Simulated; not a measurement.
# Rh6Sc2, PBE: a self-consistent calculation at fixed positions

Program: an electronic-structure code (development build), plane waves with its own PAW datasets. The cell matches entry 1538063 of the Crystallography Open Database, at 0.991 times its volume per atom.

## Input

Lengths are in Å, energies in eV and positions fractional. Keys for the starting density, mixing and convergence are left out.

```yaml
crystal:
  lattice:
    - [3.88566513, 0.0, 0.0]
    - [0.0, 7.77133026, 0.0]
    - [0.0, 0.0, 3.88566513]
  atoms:
    - { symbol: Rh, position: [0.0, 0.25, 0.5] }
    - { symbol: Rh, position: [0.0, 0.75, 0.5] }
    - { symbol: Rh, position: [0.5, 0.0, 0.5] }
    - { symbol: Rh, position: [0.5, 0.5, 0.5] }
    - { symbol: Rh, position: [0.5, 0.25, 0.0] }
    - { symbol: Rh, position: [0.5, 0.75, 0.0] }
    - { symbol: Sc, position: [0.0, 0.0, 0.0] }
    - { symbol: Sc, position: [0.0, 0.5, 0.0] }
kpoints:
  mp_grid: { grid: [5, 3, 5], shift: [0.0, 0.5, 0.0] }
magnetization:
  spin_polarized: false
scf:
  occupations: { method: fermi_dirac }
hamiltonian:
  pseudopotentials: { kind: paw }
  xc: pbe
basis:
  ecutwfc: 420
```

## Result

- Free energy: -42693.7661 eV per cell, -5336.7208 eV per atom (its zero depends on the PAW datasets)
- Energy extrapolated to zero smearing: -42693.6342 eV per cell
- Valence electrons: 124
- k-points at the start of the run: 12
- Spin: not polarised

Electrons near each atom are the smooth valence density's integral over a sphere (radii in Å: Rh 1.40, Sc 1.40). The spheres may overlap, only waves up to 11 Å⁻¹ are summed, and the values aren't ionic charges.

| Atom | Electrons |
|---|---|
| Rh 1 | 16.40 |
| Rh 2 | 16.40 |
| Rh 3 | 16.40 |
| Rh 4 | 16.40 |
| Rh 5 | 16.40 |
| Rh 6 | 16.40 |
| Sc 7 | 9.94 |
| Sc 8 | 9.94 |

Long-wave Fourier components of the smooth valence density, as its integral over the cell times exp(-iG·r), in electrons:

| h k l | d, Å | Re | Im |
|---|---|---|---|
| 0 0 1 | 3.886 | -10.2 | 0.00 |
| 0 2 0 | 3.886 | -10.1 | 0.00 |
| 1 0 0 | 3.886 | -10.2 | 0.00 |
| 0 2 1 | 2.748 | -8.07 | 0.00 |
| 0 2 -1 | 2.748 | -8.07 | 0.00 |
| 1 0 1 | 2.748 | -8.07 | 0.00 |
| 1 0 -1 | 2.748 | -8.07 | 0.00 |
| 1 2 0 | 2.748 | -8.07 | 0.00 |
| 1 -2 0 | 2.748 | -8.07 | 0.00 |
| 1 2 1 | 2.243 | 56.4 | 0.00 |
| 1 2 -1 | 2.243 | 56.4 | 0.00 |
| 1 -2 1 | 2.243 | 56.4 | 0.00 |
| 1 -2 -1 | 2.243 | 56.4 | 0.00 |
| 0 0 2 | 1.943 | 45.9 | 0.00 |

This state isn't known to be the ground state.
